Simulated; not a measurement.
# Ba2CeHO6, PBE: a self-consistent calculation at fixed positions

Program: an electronic-structure code (development build), plane waves with its own PAW datasets. The cell is disordered. It was generated, and needn't be a real material.

## Input

Lengths are in Å, energies in eV and positions fractional. Keys for the starting density, mixing and convergence are left out.

```yaml
crystal:
  lattice:
    - [5.794037, -0.218681, 0.254813]
    - [0.378727, 4.708823, 0.248667]
    - [-2.036745, 0.195432, 5.254243]
  atoms:
    - { symbol: Ba, position: [0.389339, 0.248857, 0.518912] }
    - { symbol: Ba, position: [0.074508, 0.170096, 0.913911] }
    - { symbol: Ce, position: [0.787268, 0.718399, 0.508017] }
    - { symbol: H, position: [0.117236, 0.6641, 0.913435] }
    - { symbol: O, position: [0.686465, 0.986226, 0.971051] }
    - { symbol: O, position: [0.509215, 0.494814, 0.136608] }
    - { symbol: O, position: [0.895265, 0.463362, 0.18335] }
    - { symbol: O, position: [0.47952, 0.849556, 0.083139] }
    - { symbol: O, position: [0.881852, 0.121455, 0.261981] }
    - { symbol: O, position: [0.002767, 0.784066, 0.202215] }
kpoints:
  mp_grid: { grid: [4, 4, 4], shift: [0.5, 0.0, 0.0] }
magnetization:
  spin_polarized: false
scf:
  occupations: { method: fermi_dirac }
  lower_state_search: "off"
hamiltonian:
  pseudopotentials: { kind: paw }
  xc: pbe
basis:
  ecutwfc: 420
```

## Result

- Free energy: -21881.2054 eV per cell, -2188.1205 eV per atom (its zero depends on the PAW datasets)
- Energy extrapolated to zero smearing: -21881.0470 eV per cell
- Valence electrons: 69
- k-points at the start of the run: 32
- Spin: not polarised

Electrons near each atom are the smooth valence density's integral over a sphere (radii in Å: Ba 1.40, Ce 1.40, H 0.66, O 0.95). The spheres may overlap, only waves up to 11 Å⁻¹ are summed, and the values aren't ionic charges.

| Atom | Electrons |
|---|---|
| Ba 1 | 7.45 |
| Ba 2 | 7.58 |
| Ce 3 | 9.44 |
| H 4 | 0.63 |
| O 5 | 5.50 |
| O 6 | 5.46 |
| O 7 | 5.54 |
| O 8 | 5.46 |
| O 9 | 5.52 |
| O 10 | 5.51 |

Long-wave Fourier components of the smooth valence density, as its integral over the cell times exp(-iG·r), in electrons:

| h k l | d, Å | Re | Im |
|---|---|---|---|
| 1 0 0 | 5.485 | 4.48 | 11.9 |
| 0 0 1 | 5.326 | 8.67 | -16.3 |
| 0 1 0 | 4.713 | 3.84 | 1.77 |
| 1 0 -1 | 4.648 | -6.23 | 2.61 |
| 1 1 0 | 3.697 | -5.54 | 0.87 |
| 0 1 1 | 3.665 | 8.66 | 4.63 |
| 1 -1 0 | 3.464 | 7.64 | 2.02 |
| 0 1 -1 | 3.409 | 0.86 | -3.00 |
| 1 -1 -1 | 3.322 | -6.20 | 9.28 |
| 1 0 1 | 3.321 | 5.19 | -3.74 |
| 1 1 -1 | 3.296 | 6.63 | 0.69 |
| 2 0 -1 | 2.842 | 0.14 | 1.47 |
| 1 1 1 | 2.830 | 3.35 | -9.80 |
| 1 0 -2 | 2.775 | -12.6 | -5.75 |

This state isn't known to be the ground state.
